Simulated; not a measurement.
# SnEuPd, a composed functional: a self-consistent calculation at fixed positions

Program: an electronic-structure code (development build), plane waves with its own PAW datasets. The system is an isolated atom, molecule or cluster in a periodic box.

## Input

Lengths are in Å, energies in eV and positions fractional. Keys for the starting density, mixing and convergence are left out.

```yaml
crystal:
  lattice:
    - [14.915057, 0.0, 0.0]
    - [0.0, 13.734042, 0.0]
    - [0.0, 0.0, 12.801004]
  atoms:
    - { symbol: Sn, position: [0.614012905, 0.580821171, 0.476079793] }
    - { symbol: Eu, position: [0.385987095, 0.526724523, 0.449731881], spin: 7 }
    - { symbol: Pd, position: [0.519460774, 0.419178829, 0.550268119], spin: 1 }
kpoints:
  mp_grid: { grid: [1, 1, 1], shift: [0, 0, 0] }
magnetization:
  spin_polarized: true
scf:
  occupations: { method: fermi_dirac, width: 0.0193 }
hamiltonian:
  pseudopotentials: { kind: paw }
  xc:
    exchange: pbe
    correlation: pbe
    exx: { coeff: 0.456, omega: 0.335 }
basis:
  ecutwfc: 420
```

## Result

- Free energy: -21776.3937 eV per cell, -7258.7979 eV per atom (its zero depends on the PAW datasets)
- Valence electrons: 49
- k-points at the start of the run: 1
- Spin: collinear
- Total spin moment of the cell: about 7.0 μB

Electrons near each atom are the smooth valence density's integral over a sphere (radii in Å: Sn 1.40, Eu 1.40, Pd 1.40). The spheres may overlap, only waves up to 11 Å⁻¹ are summed, and the values aren't ionic charges. The spin moments are the program's own, from other spheres that don't overlap.

| Atom | Electrons | Spin moment, μB |
|---|---|---|
| Sn 1 | 12.01 | -0.05 |
| Eu 2 | 14.80 | 6.95 |
| Pd 3 | 17.20 | -0.05 |

Long-wave Fourier components of the smooth valence density, as its integral over the cell times exp(-iG·r), in electrons:

| h k l | d, Å | Re | Im |
|---|---|---|---|
| 1 0 0 | 14.915 | -40.4 | 0.74 |
| 0 1 0 | 13.734 | -43.3 | 0.74 |
| 0 0 1 | 12.801 | -45.5 | -1.50 |
| 1 1 0 | 10.103 | 34.0 | 2.01 |
| 1 -1 0 | 10.103 | 37.1 | -0.96 |
| 1 0 1 | 9.714 | 35.0 | -1.14 |
| 1 0 -1 | 9.714 | 40.0 | -0.81 |
| 0 1 1 | 9.364 | 44.7 | 0.91 |
| 0 1 -1 | 9.364 | 35.9 | -2.50 |
| 1 1 1 | 7.931 | -32.9 | -1.28 |
| 1 1 -1 | 7.931 | -30.2 | -1.78 |
| 1 -1 1 | 7.931 | -28.3 | 0.49 |
| 1 -1 -1 | 7.931 | -40.9 | 1.63 |
| 2 0 0 | 7.457 | 20.4 | -1.88 |

A later search on this cell and these settings reached a lower state, so the state above isn't the ground state.
